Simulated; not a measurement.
# Pb2Tl4Hf2S7, a composed functional: a self-consistent calculation at fixed positions

Program: an electronic-structure code (development build), plane waves with its own PAW datasets. The cell is a crystal's, with a point defect. It was generated, and needn't be a real material.

## Input

Lengths are in Å, energies in eV and positions fractional. Keys for the starting density, mixing and convergence are left out.

```yaml
crystal:
  lattice:
    - [-0.184055, 8.161818, 0.070445]
    - [8.004064, -4.254145, -0.10466]
    - [2.323823, -0.104409, -6.395079]
  atoms:
    - { symbol: Pb, position: [0.579012, 0.005836, 0.734461] }
    - { symbol: Pb, position: [0.368723, 0.978503, 0.270784] }
    - { symbol: Tl, position: [0.616824, 0.494136, 0.755437] }
    - { symbol: Tl, position: [0.148706, 0.496229, 0.704594] }
    - { symbol: Tl, position: [0.41953, 0.552946, 0.152297] }
    - { symbol: Tl, position: [0.825882, 0.468977, 0.240847] }
    - { symbol: Hf, position: [0.103994, 0.019782, 0.701905] }
    - { symbol: Hf, position: [0.883551, 0.998687, 0.283442] }
    - { symbol: S, position: [0.176082, 0.192053, 0.004281] }
    - { symbol: S, position: [0.786965, 0.788326, 0.961125] }
    - { symbol: S, position: [0.995532, 0.20745, 0.483896] }
    - { symbol: S, position: [0.405146, 0.151909, 0.549997] }
    - { symbol: S, position: [0.263587, 0.769032, 0.927177] }
    - { symbol: S, position: [0.557206, 0.741871, 0.520534] }
    - { symbol: S, position: [0.784604, 0.218776, 0.042703] }
kpoints:
  mp_grid: { grid: [3, 3, 3], shift: [0.0, 0.5, 0.0] }
magnetization:
  spin_polarized: false
scf:
  occupations: { method: fermi_dirac }
  lower_state_search: "off"
hamiltonian:
  pseudopotentials: { kind: paw }
  xc: { exchange: r2scan, correlation: pbesol }
basis:
  ecutwfc: 500
```

## Result

- Free energy: -107622.7521 eV per cell, -7174.8501 eV per atom (its zero depends on the PAW datasets)
- Energy extrapolated to zero smearing: -107622.7308 eV per cell
- Valence electrons: 174
- k-points at the start of the run: 14
- Spin: not polarised

Electrons near each atom are the smooth valence density's integral over a sphere (radii in Å: Pb 1.40, Tl 1.40, Hf 1.40, S 1.32). The spheres may overlap, only waves up to 11 Å⁻¹ are summed, and the values aren't ionic charges.

| Atom | Electrons |
|---|---|
| Pb 1 | 12.06 |
| Pb 2 | 11.80 |
| Tl 3 | 11.23 |
| Tl 4 | 11.18 |
| Tl 5 | 11.22 |
| Tl 6 | 11.16 |
| Hf 7 | 23.97 |
| Hf 8 | 23.73 |
| S 9 | 5.34 |
| S 10 | 5.36 |
| S 11 | 5.51 |
| S 12 | 5.68 |
| S 13 | 5.38 |
| S 14 | 5.38 |
| S 15 | 5.30 |

Long-wave Fourier components of the smooth valence density, as its integral over the cell times exp(-iG·r), in electrons:

| h k l | d, Å | Re | Im |
|---|---|---|---|
| 0 1 0 | 7.409 | 36.1 | -4.60 |
| 1 -1 0 | 7.255 | 23.8 | 9.56 |
| 1 0 0 | 7.039 | 11.5 | 0.72 |
| 0 0 1 | 6.374 | -5.65 | 4.83 |
| 0 1 1 | 5.971 | -15.8 | 4.32 |
| 1 -1 -1 | 5.301 | -16.2 | -3.26 |
| 1 0 1 | 5.127 | 16.0 | -0.17 |
| 1 0 -1 | 4.404 | -28.0 | 5.50 |
| 1 -1 1 | 4.400 | 8.45 | 2.94 |
| 1 -2 0 | 4.294 | 22.0 | -0.77 |
| 1 -2 -1 | 4.224 | -25.4 | 1.11 |
| 0 1 -1 | 4.166 | -17.0 | 6.40 |
| 1 1 0 | 4.159 | 21.6 | -17.6 |
| 2 -1 0 | 4.077 | 16.8 | 9.10 |

This state isn't known to be the ground state.
